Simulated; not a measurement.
# I2Yb2O5PbV, PBE: a self-consistent calculation at fixed positions

Program: an electronic-structure code (development build), plane waves with its own PAW datasets. The cell is a stack of two films. It was generated, and needn't be a real material.

## Input

Lengths are in Å, energies in eV and positions fractional. Keys for the starting density, mixing and convergence are left out.

```yaml
crystal:
  lattice:
    - [3.829366, 0.003231, -0.000432]
    - [0.003231, 3.82772, 0.000982]
    - [-0.001613, 0.003666, 14.315518]
  atoms:
    - { symbol: I, position: [0.739213, 0.613355, 0.484683] }
    - { symbol: I, position: [0.214652, 0.107886, 0.301189] }
    - { symbol: Yb, position: [0.709141, 0.614434, 0.193732] }
    - { symbol: Yb, position: [0.219993, 0.120341, 0.573578] }
    - { symbol: O, position: [0.200105, 0.643618, 0.068328] }
    - { symbol: O, position: [0.700627, 0.096742, 0.067471] }
    - { symbol: Pb, position: [0.784289, 0.330376, 0.729592] }
    - { symbol: V, position: [0.302943, 0.826081, 0.908393] }
    - { symbol: O, position: [0.2832, 0.833648, 0.79317] }
    - { symbol: O, position: [0.288618, 0.390206, 0.943879] }
    - { symbol: O, position: [0.812614, 0.865643, 0.945029] }
kpoints:
  mp_grid: { grid: [5, 5, 2], shift: [0.0, 0.0, 0.5] }
magnetization:
  spin_polarized: false
scf:
  occupations: { method: fermi_dirac }
  lower_state_search: "off"
hamiltonian:
  pseudopotentials: { kind: paw }
  xc: pbe
basis:
  ecutwfc: 420
```

## Result

- Free energy: -60268.4847 eV per cell, -5478.9532 eV per atom (its zero depends on the PAW datasets)
- Energy extrapolated to zero smearing: -60268.2871 eV per cell
- Valence electrons: 139
- k-points at the start of the run: 25
- Spin: not polarised

Electrons near each atom are the smooth valence density's integral over a sphere (radii in Å: I 1.40, Yb 1.40, O 0.95, Pb 1.40, V 1.40). The spheres may overlap, only waves up to 11 Å⁻¹ are summed, and the values aren't ionic charges.

| Atom | Electrons |
|---|---|
| I 1 | 15.23 |
| I 2 | 15.22 |
| Yb 3 | 21.93 |
| Yb 4 | 22.20 |
| O 5 | 5.30 |
| O 6 | 5.26 |
| Pb 7 | 11.92 |
| V 8 | 13.71 |
| O 9 | 5.69 |
| O 10 | 5.56 |
| O 11 | 5.50 |

Long-wave Fourier components of the smooth valence density, as its integral over the cell times exp(-iG·r), in electrons:

| h k l | d, Å | Re | Im |
|---|---|---|---|
| 0 0 1 | 14.316 | -2.03 | -3.66 |
| 0 0 2 | 7.158 | 3.74 | -10.6 |
| 0 0 3 | 4.772 | -16.1 | 29.3 |
| 1 0 0 | 3.829 | -0.74 | -5.17 |
| 0 1 0 | 3.828 | 2.67 | 5.99 |
| 1 0 -1 | 3.700 | -22.6 | 1.17 |
| 1 0 1 | 3.699 | 8.50 | 7.10 |
| 0 1 1 | 3.698 | 4.48 | 31.3 |
| 0 1 -1 | 3.697 | -15.6 | 9.90 |
| 0 0 4 | 3.579 | 15.8 | 0.30 |
| 1 0 -2 | 3.377 | -12.7 | -9.29 |
| 1 0 2 | 3.376 | 15.0 | -12.5 |
| 0 1 2 | 3.376 | -3.84 | 11.2 |
| 0 1 -2 | 3.375 | 16.2 | -2.39 |

This state isn't known to be the ground state.
